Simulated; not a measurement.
# HoB6, PBE: a self-consistent calculation at fixed positions

Program: an electronic-structure code (development build), plane waves with its own PAW datasets. The cell is a known structure type with other elements put in, at an estimated volume. It was generated, and needn't be a real material.

## Input

Lengths are in Å, energies in eV and positions fractional. Keys for the starting density, mixing and convergence are left out.

```yaml
crystal:
  lattice:
    - [4.08702534, 0.0, 0.0]
    - [0.0, 4.08702534, 0.0]
    - [0.0, 0.0, 4.08702534]
  atoms:
    - { symbol: Ho, position: [0.0, 0.0, 0.0] }
    - { symbol: B, position: [0.19853, 0.5, 0.5] }
    - { symbol: B, position: [0.5, 0.19853, 0.5] }
    - { symbol: B, position: [0.80147, 0.5, 0.5] }
    - { symbol: B, position: [0.5, 0.80147, 0.5] }
    - { symbol: B, position: [0.5, 0.5, 0.19853] }
    - { symbol: B, position: [0.5, 0.5, 0.80147] }
kpoints:
  mp_grid: { grid: [5, 5, 5], shift: [0.5, 0.5, 0.5] }
magnetization:
  spin_polarized: true
scf:
  occupations: { method: fermi_dirac, width: 0.0672 }
hamiltonian:
  pseudopotentials: { kind: paw }
  xc: pbe
basis:
  ecutwfc: 420
```

## Result

- Free energy: -12257.9406 eV per cell, -1751.1344 eV per atom (its zero depends on the PAW datasets)
- Energy extrapolated to zero smearing: -12257.9119 eV per cell
- Valence electrons: 39
- k-points at the start of the run: 63 (the crystal's symmetry wasn't imposed)
- Spin: collinear
- Total spin moment of the cell: about 3.4 μB

Electrons near each atom are the smooth valence density's integral over a sphere (radii in Å: Ho 1.40, B 1.15). The spheres may overlap, only waves up to 11 Å⁻¹ are summed, and the values aren't ionic charges. The spin moments are the program's own, from other spheres that don't overlap.

| Atom | Electrons | Spin moment, μB |
|---|---|---|
| Ho 1 | 18.81 | 3.43 |
| B 2 | 3.68 | 0.00 |
| B 3 | 3.68 | 0.00 |
| B 4 | 3.68 | 0.00 |
| B 5 | 3.68 | 0.00 |
| B 6 | 3.68 | 0.00 |
| B 7 | 3.68 | 0.00 |

Long-wave Fourier components of the smooth valence density, as its integral over the cell times exp(-iG·r), in electrons:

| h k l | d, Å | Re | Im |
|---|---|---|---|
| 0 0 1 | 4.087 | 9.22 | 0.00 |
| 0 1 0 | 4.087 | 9.22 | 0.00 |
| 1 0 0 | 4.087 | 9.22 | 0.00 |
| 0 1 1 | 2.890 | 14.1 | 0.00 |
| 0 1 -1 | 2.890 | 14.1 | 0.00 |
| 1 0 1 | 2.890 | 14.1 | 0.00 |
| 1 0 -1 | 2.890 | 14.1 | 0.00 |
| 1 1 0 | 2.890 | 14.1 | 0.00 |
| 1 -1 0 | 2.890 | 14.1 | 0.00 |
| 1 1 1 | 2.360 | 13.1 | 0.00 |
| 1 1 -1 | 2.360 | 13.1 | 0.00 |
| 1 -1 1 | 2.360 | 13.1 | 0.00 |
| 1 -1 -1 | 2.360 | 13.1 | 0.00 |
| 0 0 2 | 2.043 | 11.1 | 0.00 |

This state isn't known to be the ground state. An open f shell has many self-consistent states, and a run often ends in a higher one.
